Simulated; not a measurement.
# Tb2Cr2O8, r2SCAN: a self-consistent calculation at fixed positions

Program: an electronic-structure code (development build), plane waves with its own PAW datasets. The cell is disordered. It was generated, and needn't be a real material.

## Input

Lengths are in Å, energies in eV and positions fractional. Keys for the starting density, mixing and convergence are left out.

```yaml
crystal:
  lattice:
    - [6.557035, -1.023701, -0.331802]
    - [0.157016, 5.164722, 0.177817]
    - [0.799462, -1.516125, 5.112838]
  atoms:
    - { symbol: Tb, position: [0.826381, 0.866702, 0.616384] }
    - { symbol: Tb, position: [0.445506, 0.095231, 0.091946] }
    - { symbol: Cr, position: [0.396038, 0.671122, 0.43665] }
    - { symbol: Cr, position: [0.041136, 0.484483, 0.849879] }
    - { symbol: O, position: [0.357862, 0.338471, 0.665307] }
    - { symbol: O, position: [0.133154, 0.757627, 0.234821] }
    - { symbol: O, position: [0.221295, 0.014757, 0.687812] }
    - { symbol: O, position: [0.059807, 0.101938, 0.990511] }
    - { symbol: O, position: [0.594219, 0.56903, 0.979445] }
    - { symbol: O, position: [0.87421, 0.849887, 0.106407] }
    - { symbol: O, position: [0.066463, 0.484557, 0.403905] }
    - { symbol: O, position: [0.07176, 0.131525, 0.326564] }
kpoints:
  mp_grid: { grid: [3, 4, 4], shift: [0.0, 0.5, 0.0] }
magnetization:
  spin_polarized: false
scf:
  occupations: { method: fermi_dirac }
  lower_state_search: standard
hamiltonian:
  pseudopotentials: { kind: paw }
  xc: r2scan
basis:
  ecutwfc: 500
```

## Result

- Free energy: -31193.4850 eV per cell, -2599.4571 eV per atom (its zero depends on the PAW datasets)
- Energy extrapolated to zero smearing: -31193.2022 eV per cell
- Valence electrons: 114
- k-points at the start of the run: 24
- Spin: not polarised

Electrons near each atom are the smooth valence density's integral over a sphere (radii in Å: Tb 1.40, Cr 1.40, O 0.95). The spheres may overlap, only waves up to 11 Å⁻¹ are summed, and the values aren't ionic charges.

| Atom | Electrons |
|---|---|
| Tb 1 | 16.64 |
| Tb 2 | 16.59 |
| Cr 3 | 12.86 |
| Cr 4 | 12.71 |
| O 5 | 5.40 |
| O 6 | 5.47 |
| O 7 | 5.44 |
| O 8 | 5.43 |
| O 9 | 5.38 |
| O 10 | 5.41 |
| O 11 | 5.44 |
| O 12 | 5.41 |

Long-wave Fourier components of the smooth valence density, as the integral over the cell of the density times exp(-iG·r), in electrons:

| h k l | d, Å | Re | Im |
|---|---|---|---|
| 1 0 0 | 6.548 | 10.1 | -15.6 |
| 0 0 1 | 5.194 | 1.27 | 1.01 |
| 0 1 0 | 4.992 | 8.97 | 11.4 |
| 1 0 1 | 4.321 | -11.1 | 10.6 |
| 1 -1 0 | 4.165 | 11.7 | 1.78 |
| 0 1 -1 | 4.101 | 3.28 | -9.26 |
| 1 0 -1 | 3.857 | 5.11 | -6.91 |
| 1 1 0 | 3.800 | -14.8 | 9.48 |
| 1 -1 1 | 3.775 | -12.1 | -9.22 |
| 2 0 0 | 3.274 | 18.8 | 11.1 |
| 0 1 1 | 3.245 | 5.81 | -20.7 |
| 1 1 -1 | 3.238 | -7.52 | 4.85 |
| 2 0 1 | 2.927 | 14.5 | -24.1 |
| 1 1 1 | 2.921 | -16.1 | -13.8 |

This state isn't known to be the ground state. Spin polarisation was switched off, and a magnetic state may lie much lower.
